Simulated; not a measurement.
# S2Au4, a composed functional: a self-consistent calculation at fixed positions

Program: an electronic-structure code (development build), plane waves with its own PAW datasets. The cell is a crystal's, with a point defect. It was generated, and needn't be a real material.

## Input

Lengths are in Å, energies in eV and positions fractional. Keys for the starting density, mixing and convergence are left out.

```yaml
crystal:
  lattice:
    - [4.944689, -0.05813, 0.098885]
    - [-0.05813, 4.894289, -0.032371]
    - [0.098885, -0.032371, 4.867872]
  atoms:
    - { symbol: S, position: [0.002299, 0.98947, 0.000708] }
    - { symbol: Au, position: [0.497533, 0.496156, 0.498934] }
    - { symbol: S, position: [0.237479, 0.243078, 0.26175] }
    - { symbol: Au, position: [0.258793, 0.741642, 0.754906] }
    - { symbol: Au, position: [0.746896, 0.745281, 0.251083] }
    - { symbol: Au, position: [0.750914, 0.256838, 0.751251] }
kpoints:
  mp_grid: { grid: [4, 4, 4], shift: [0.0, 0.5, 0.5] }
magnetization:
  spin_polarized: false
scf:
  occupations: { method: fermi_dirac }
  lower_state_search: "off"
hamiltonian:
  pseudopotentials: { kind: paw }
  xc: { exchange: r2scan, correlation: pbe }
basis:
  ecutwfc: 500
```

## Result

- Free energy: -54447.3462 eV per cell, -9074.5577 eV per atom (its zero depends on the PAW datasets)
- Energy extrapolated to zero smearing: -54447.3456 eV per cell
- Valence electrons: 88
- k-points at the start of the run: 32
- Spin: not polarised

Electrons near each atom are the smooth valence density's integral over a sphere (radii in Å: S 1.32, Au 1.40). The spheres may overlap, only waves up to 11 Å⁻¹ are summed, and the values aren't ionic charges.

| Atom | Electrons |
|---|---|
| S 1 | 6.36 |
| Au 2 | 19.67 |
| S 3 | 5.68 |
| Au 4 | 18.70 |
| Au 5 | 18.71 |
| Au 6 | 18.34 |

Long-wave Fourier components of the smooth valence density, as the integral over the cell of the density times exp(-iG·r), in electrons:

| h k l | d, Å | Re | Im |
|---|---|---|---|
| 1 0 0 | 4.941 | -12.0 | 11.0 |
| 0 1 0 | 4.893 | -13.0 | 11.1 |
| 0 0 1 | 4.865 | -11.1 | 11.1 |
| 1 0 1 | 3.538 | 26.2 | -0.58 |
| 1 -1 0 | 3.518 | 6.34 | 0.53 |
| 0 1 -1 | 3.472 | 6.11 | 1.91 |
| 1 1 0 | 3.437 | 25.8 | -1.02 |
| 0 1 1 | 3.428 | 25.7 | 0.04 |
| 1 0 -1 | 3.399 | 5.99 | 0.56 |
| 1 -1 1 | 2.903 | -10.4 | -36.7 |
| 1 1 1 | 2.833 | -8.22 | 35.6 |
| 1 -1 -1 | 2.801 | -8.58 | 35.3 |
| 1 1 -1 | 2.782 | -7.79 | -35.2 |
| 2 0 0 | 2.470 | -19.1 | 0.76 |

This state isn't known to be the ground state.
